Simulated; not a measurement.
# FeC2N2Se2, r2SCAN: a self-consistent calculation at fixed positions

Program: an electronic-structure code (development build), plane waves with its own PAW datasets. The cell is a slab in vacuum. It was generated, and needn't be a real material.

## Input

Lengths are in Å, energies in eV and positions fractional. Keys for the starting density, mixing and convergence are left out.

```yaml
crystal:
  lattice:
    - [6.15264, 0.0, 0.0]
    - [1.260311, -3.520861, 0.0]
    - [0.0, 0.0, 16.335617]
  atoms:
    - { symbol: Fe, position: [0.170919, 0.889666, 0.185121] }
    - { symbol: C, position: [0.60711, 0.192858, 0.096848] }
    - { symbol: C, position: [0.700636, 0.60312, 0.260466] }
    - { symbol: "N", position: [0.819388, 0.094985, 0.126217] }
    - { symbol: "N", position: [0.498494, 0.705568, 0.252129] }
    - { symbol: Se, position: [0.298037, 0.344209, 0.089928] }
    - { symbol: Se, position: [0.019812, 0.434706, 0.282962] }
kpoints:
  mp_grid: { grid: [3, 5, 1], shift: [0.5, 0.5, 0.0] }
magnetization:
  spin_polarized: true
scf:
  occupations: { method: fermi_dirac }
hamiltonian:
  pseudopotentials: { kind: paw }
  xc: r2scan
basis:
  ecutwfc: 500
```

## Result

- Free energy: -16711.8647 eV per cell, -2387.4092 eV per atom (its zero depends on the PAW datasets)
- Energy extrapolated to zero smearing: -16711.8570 eV per cell
- Valence electrons: 66
- k-points at the start of the run: 8
- Spin: collinear
- Total spin moment of the cell: about 4.0 μB

Electrons near each atom are the smooth valence density's integral over a sphere (radii in Å: Fe 1.40, C 1.06, N 1.02, Se 1.40). The spheres may overlap, only waves up to 11 Å⁻¹ are summed, and the values aren't ionic charges. The spin moments are the program's own, from other spheres that don't overlap.

| Atom | Electrons | Spin moment, μB |
|---|---|---|
| Fe 1 | 15.21 | 3.35 |
| C 2 | 4.20 | -0.02 |
| C 3 | 4.58 | 0.00 |
| N 4 | 4.95 | 0.08 |
| N 5 | 5.29 | 0.03 |
| Se 6 | 15.37 | 0.03 |
| Se 7 | 15.20 | 0.05 |

Long-wave Fourier components of the smooth valence density, as its integral over the cell times exp(-iG·r), in electrons:

| h k l | d, Å | Re | Im |
|---|---|---|---|
| 0 0 1 | 16.336 | 22.6 | -52.9 |
| 0 0 2 | 8.168 | -24.8 | -26.1 |
| 1 0 0 | 5.793 | 10.4 | -18.5 |
| 1 0 1 | 5.460 | -17.4 | -23.5 |
| 1 0 -1 | 5.460 | 8.72 | 0.43 |
| 0 0 3 | 5.445 | -10.1 | 3.72 |
| 1 0 2 | 4.725 | -28.2 | 6.48 |
| 1 0 -2 | 4.725 | 0.34 | -2.51 |
| 0 0 4 | 4.084 | 0.33 | -8.81 |
| 1 0 3 | 3.967 | -4.13 | 20.7 |
| 1 0 -3 | 3.967 | 6.17 | -3.38 |
| 1 1 0 | 3.594 | -3.28 | -0.30 |
| 0 1 0 | 3.521 | -7.18 | -6.08 |
| 1 1 1 | 3.510 | -2.25 | 12.0 |

This state isn't known to be the ground state.
